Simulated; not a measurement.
# O6Na4K2Al2, r2SCAN: a self-consistent calculation at fixed positions

Program: an electronic-structure code (development build), plane waves with its own PAW datasets. The cell is a known structure type with other elements put in, at an estimated volume. It was generated, and needn't be a real material.

## Input

Lengths are in Å, energies in eV and positions fractional. Keys for the starting density, mixing and convergence are left out.

```yaml
crystal:
  lattice:
    - [6.242723, 0.0, 0.0]
    - [0.0, 5.790981, 0.0]
    - [0.0, 0.0, 5.755834]
  atoms:
    - { symbol: O, position: [0.25, 0.75, 0.0428] }
    - { symbol: O, position: [0.75, 0.25, 0.9572] }
    - { symbol: Na, position: [0.48, 0.75, 0.371] }
    - { symbol: Na, position: [0.02, 0.75, 0.371] }
    - { symbol: Na, position: [0.98, 0.25, 0.629] }
    - { symbol: Na, position: [0.52, 0.25, 0.629] }
    - { symbol: O, position: [0.25, 0.9623, 0.652] }
    - { symbol: O, position: [0.25, 0.5377, 0.652] }
    - { symbol: O, position: [0.75, 0.0377, 0.348] }
    - { symbol: O, position: [0.75, 0.4623, 0.348] }
    - { symbol: K, position: [0.75, 0.75, 0.9177] }
    - { symbol: K, position: [0.25, 0.25, 0.0823] }
    - { symbol: Al, position: [0.25, 0.75, 0.7948] }
    - { symbol: Al, position: [0.75, 0.25, 0.2052] }
kpoints:
  mp_grid: { grid: [3, 3, 3], shift: [0.0, 0.0, 0.0] }
magnetization:
  spin_polarized: false
scf:
  occupations: { method: fermi_dirac }
  lower_state_search: "off"
hamiltonian:
  pseudopotentials: { kind: paw }
  xc: r2scan
basis:
  ecutwfc: 500
```

## Result

- Free energy: -13536.6710 eV per cell, -966.9051 eV per atom (its zero depends on the PAW datasets)
- Energy extrapolated to zero smearing: -13536.6710 eV per cell
- Valence electrons: 96
- k-points at the start of the run: 8
- Spin: not polarised

Electrons near each atom are the smooth valence density's integral over a sphere (radii in Å: O 0.95, Na 1.40, K 1.40, Al 1.40). The spheres may overlap, only waves up to 11 Å⁻¹ are summed, and the values aren't ionic charges.

| Atom | Electrons |
|---|---|
| O 1 | 5.92 |
| O 2 | 5.92 |
| Na 3 | 8.41 |
| Na 4 | 8.41 |
| Na 5 | 8.41 |
| Na 6 | 8.41 |
| O 7 | 5.89 |
| O 8 | 5.89 |
| O 9 | 5.89 |
| O 10 | 5.89 |
| K 11 | 7.83 |
| K 12 | 7.83 |
| Al 13 | 8.12 |
| Al 14 | 8.12 |

Long-wave Fourier components of the smooth valence density, as its integral over the cell times exp(-iG·r), in electrons:

| h k l | d, Å | Re | Im |
|---|---|---|---|
| 0 0 1 | 5.756 | -10.7 | 0.00 |
| 1 1 0 | 4.246 | 9.52 | 0.00 |
| 1 -1 0 | 4.246 | -9.52 | 0.00 |
| 1 0 1 | 4.232 | 8.32 | 0.00 |
| 1 0 -1 | 4.232 | -8.32 | 0.00 |
| 0 1 1 | 4.082 | 12.2 | 0.00 |
| 0 1 -1 | 4.082 | -12.2 | 0.00 |
| 1 1 1 | 3.417 | -4.74 | 0.00 |
| 1 1 -1 | 3.417 | -4.74 | 0.00 |
| 1 -1 1 | 3.417 | 4.74 | 0.00 |
| 1 -1 -1 | 3.417 | 4.74 | 0.00 |
| 2 0 0 | 3.121 | -14.5 | 0.00 |
| 0 2 0 | 2.896 | -29.6 | 0.00 |
| 0 0 2 | 2.878 | 4.93 | 0.00 |

This state isn't known to be the ground state.
